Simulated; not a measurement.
# InBr6, a composed functional: a self-consistent calculation at fixed positions

Program: an electronic-structure code (development build), plane waves with its own PAW datasets. The system is an isolated atom, molecule or cluster in a periodic box.

## Input

Lengths are in Å, energies in eV and positions fractional. Keys for the starting density, mixing and convergence are left out.

```yaml
crystal:
  lattice:
    - [12.796926, 0.0, 0.0]
    - [0.0, 13.127155, 0.0]
    - [0.0, 0.0, 13.663299]
  atoms:
    - { symbol: In, position: [0.505011209, 0.504425903, 0.495833704] }
    - { symbol: Br, position: [0.617880657, 0.661581589, 0.49702929] }
    - { symbol: Br, position: [0.347151428, 0.611679566, 0.573685411] }
    - { symbol: Br, position: [0.371950752, 0.338418411, 0.501050624] }
    - { symbol: Br, position: [0.652848572, 0.392944921, 0.415224081] }
    - { symbol: Br, position: [0.572447946, 0.459815851, 0.674861023] }
    - { symbol: Br, position: [0.426173037, 0.540715507, 0.325138977] }
kpoints:
  mp_grid: { grid: [1, 1, 1], shift: [0, 0, 0] }
magnetization:
  spin_polarized: true
scf:
  occupations: { method: fermi_dirac }
hamiltonian:
  pseudopotentials: { kind: paw }
  xc:
    exchange: pbe
    correlation: pbe
    exx: { coeff: 0.306, omega: 0.194 }
basis:
  ecutwfc: 420
```

## Result

- Free energy: -22314.8350 eV per cell, -3187.8336 eV per atom (its zero depends on the PAW datasets)
- Valence electrons: 55
- k-points at the start of the run: 1
- Spin: collinear
- Total spin moment of the cell: about 3.0 μB

Electrons near each atom are the smooth valence density's integral over a sphere (radii in Å: In 1.40, Br 1.40). The spheres may overlap, only waves up to 11 Å⁻¹ are summed, and the values aren't ionic charges. The spin moments are the program's own, from other spheres that don't overlap.

| Atom | Electrons | Spin moment, μB |
|---|---|---|
| In 1 | 11.39 | -0.01 |
| Br 2 | 5.97 | 0.29 |
| Br 3 | 5.91 | 0.37 |
| Br 4 | 5.87 | 0.44 |
| Br 5 | 5.92 | 0.34 |
| Br 6 | 5.88 | 0.43 |
| Br 7 | 5.92 | 0.37 |

Long-wave Fourier components of the smooth valence density, as its integral over the cell times exp(-iG·r), in electrons:

| h k l | d, Å | Re | Im |
|---|---|---|---|
| 0 0 1 | 13.663 | -43.8 | -0.83 |
| 0 1 0 | 13.127 | -42.8 | 0.54 |
| 1 0 0 | 12.797 | -41.5 | 0.02 |
| 0 1 1 | 9.466 | 32.2 | 0.10 |
| 0 1 -1 | 9.466 | 34.0 | -1.34 |
| 1 0 1 | 9.340 | 32.8 | 0.71 |
| 1 0 -1 | 9.340 | 32.6 | -0.47 |
| 1 1 0 | 9.163 | 33.8 | -0.95 |
| 1 -1 0 | 9.163 | 32.9 | 0.43 |
| 1 1 1 | 7.610 | -24.1 | 0.22 |
| 1 1 -1 | 7.610 | -25.1 | 1.48 |
| 1 -1 1 | 7.610 | -25.5 | -0.95 |
| 1 -1 -1 | 7.610 | -28.0 | -0.15 |
| 0 0 2 | 6.832 | 22.5 | 1.18 |

This state isn't known to be the ground state.
